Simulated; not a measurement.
# TeIBi, a composed functional: a self-consistent calculation at fixed positions

Program: an electronic-structure code (development build), plane waves with its own PAW datasets. The cell matches entry 1523008 of the Crystallography Open Database, at 1.026 times its volume per atom.

## Input

Lengths are in Å, energies in eV and positions fractional. Keys for the starting density, mixing and convergence are left out.

```yaml
crystal:
  lattice:
    - [4.38337013, 0.0, 0.0]
    - [-2.19168507, 3.79611351, 0.0]
    - [0.0, 0.0, 6.8937724]
  atoms:
    - { symbol: Te, position: [0.6667, 0.3333, 0.4227] }
    - { symbol: I, position: [0.3333, 0.6667, 0.7214] }
    - { symbol: Bi, position: [0.0, 0.0, 0.0] }
kpoints:
  mp_grid: { grid: [5, 5, 3], shift: [0.0, 0.0, 0.0] }
magnetization:
  spin_polarized: false
scf:
  occupations: { method: fermi_dirac }
  lower_state_search: "off"
hamiltonian:
  pseudopotentials: { kind: paw }
  xc:
    exchange: { pbe: { weight: 1.0, kappa: 1.278, mu: 0.16 } }
    correlation: pbe
basis:
  ecutwfc: 420
```

## Result

- Free energy: -26687.8383 eV per cell, -8895.9461 eV per atom (its zero depends on the PAW datasets)
- Energy extrapolated to zero smearing: -26687.8056 eV per cell
- Valence electrons: 48
- k-points at the start of the run: 24
- Spin: not polarised

Electrons near each atom are the smooth valence density's integral over a sphere (radii in Å: Te 1.40, I 1.40, Bi 1.40). The spheres may overlap, only waves up to 11 Å⁻¹ are summed, and the values aren't ionic charges.

| Atom | Electrons |
|---|---|
| Te 1 | 13.93 |
| I 2 | 14.96 |
| Bi 3 | 12.61 |

Long-wave Fourier components of the smooth valence density, as its integral over the cell times exp(-iG·r), in electrons:

| h k l | d, Å | Re | Im |
|---|---|---|---|
| 0 0 1 | 6.894 | -2.40 | 8.13 |
| 0 1 0 | 3.796 | -1.87 | 0.67 |
| 1 0 0 | 3.796 | -1.87 | -0.67 |
| 1 -1 0 | 3.796 | -1.88 | 0.67 |
| 0 0 2 | 3.447 | 4.35 | 4.82 |
| 0 1 1 | 3.325 | 0.70 | 3.13 |
| 0 1 -1 | 3.325 | 27.5 | 9.10 |
| 1 0 1 | 3.325 | 27.5 | -9.10 |
| 1 0 -1 | 3.325 | 0.70 | -3.13 |
| 1 -1 1 | 3.325 | 0.71 | 3.13 |
| 1 -1 -1 | 3.325 | 27.5 | 9.10 |
| 0 1 2 | 2.552 | 16.6 | -12.7 |
| 0 1 -2 | 2.552 | -0.01 | -9.17 |
| 1 0 2 | 2.552 | -0.01 | 9.17 |

This state isn't known to be the ground state.
